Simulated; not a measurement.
# F6CdPd, LDA: a self-consistent calculation at fixed positions

Program: an electronic-structure code (development build), plane waves with its own PAW datasets. The cell is strained, with displaced atoms. It was generated, and needn't be a real material.

## Input

Lengths are in Å, energies in eV and positions fractional. Keys for the starting density, mixing and convergence are left out.

```yaml
crystal:
  lattice:
    - [5.172035, 0.006371, 0.00644]
    - [-2.5805, 4.532251, -0.033259]
    - [-2.578097, 1.475875, 4.992569]
  atoms:
    - { symbol: F, position: [0.214688, 0.065853, 0.762951] }
    - { symbol: F, position: [0.913021, 0.412451, 0.74555] }
    - { symbol: F, position: [0.593269, 0.769009, 0.743131] }
    - { symbol: F, position: [0.736975, 0.942219, 0.211187] }
    - { symbol: F, position: [0.084294, 0.575575, 0.252767] }
    - { symbol: F, position: [0.378032, 0.247424, 0.265241] }
    - { symbol: Cd, position: [0.515811, 0.491041, 0.505506] }
    - { symbol: Pd, position: [0.98698, 0.00154, 0.993933], spin: 1, spin_axis: [-0.44377, 0.25404, 0.85938] }
kpoints:
  mp_grid: { grid: [4, 4, 4], shift: [0.0, 0.0, 0.0] }
magnetization:
  noncollinear: true
  spin_orbit: false
scf:
  occupations: { method: fermi_dirac }
hamiltonian:
  pseudopotentials: { kind: paw }
  xc: lda
basis:
  ecutwfc: 420
```

## Result

- Free energy: -19719.0749 eV per cell, -2464.8844 eV per atom (its zero depends on the PAW datasets)
- Energy extrapolated to zero smearing: -19719.0583 eV per cell
- Valence electrons: 80
- k-points at the start of the run: 36
- Spin: spinor wavefunctions, with every site's spin moment under 0.01 μB

Electrons near each atom are the smooth valence density's integral over a sphere (radii in Å: F 0.96, Cd 1.40, Pd 1.40). The spheres may overlap, only waves up to 11 Å⁻¹ are summed, and the values aren't ionic charges.

| Atom | Electrons |
|---|---|
| F 1 | 6.60 |
| F 2 | 6.61 |
| F 3 | 6.58 |
| F 4 | 6.59 |
| F 5 | 6.54 |
| F 6 | 6.64 |
| Cd 7 | 18.87 |
| Pd 8 | 17.08 |

Long-wave Fourier components of the smooth valence density, as its integral over the cell times exp(-iG·r), in electrons:

| h k l | d, Å | Re | Im |
|---|---|---|---|
| 0 0 1 | 5.005 | -1.12 | 1.30 |
| 0 1 0 | 4.357 | -0.51 | -1.79 |
| 1 0 0 | 4.303 | -0.14 | 2.05 |
| 1 -1 -1 | 4.290 | -2.53 | 3.31 |
| 1 -1 0 | 3.867 | 28.3 | 1.11 |
| 1 0 -1 | 3.866 | 30.8 | -0.28 |
| 0 1 1 | 3.860 | 28.9 | 2.29 |
| 0 1 -1 | 2.911 | 27.2 | 0.50 |
| 1 0 1 | 2.876 | 22.3 | 1.54 |
| 1 -1 -2 | 2.867 | 19.8 | -2.85 |
| 1 1 0 | 2.613 | 7.51 | -0.68 |
| 1 -2 -1 | 2.607 | 6.43 | -3.02 |
| 2 -1 -1 | 2.586 | 8.46 | -3.25 |
| 1 -1 1 | 2.506 | -0.79 | 4.86 |

This state isn't known to be the ground state.
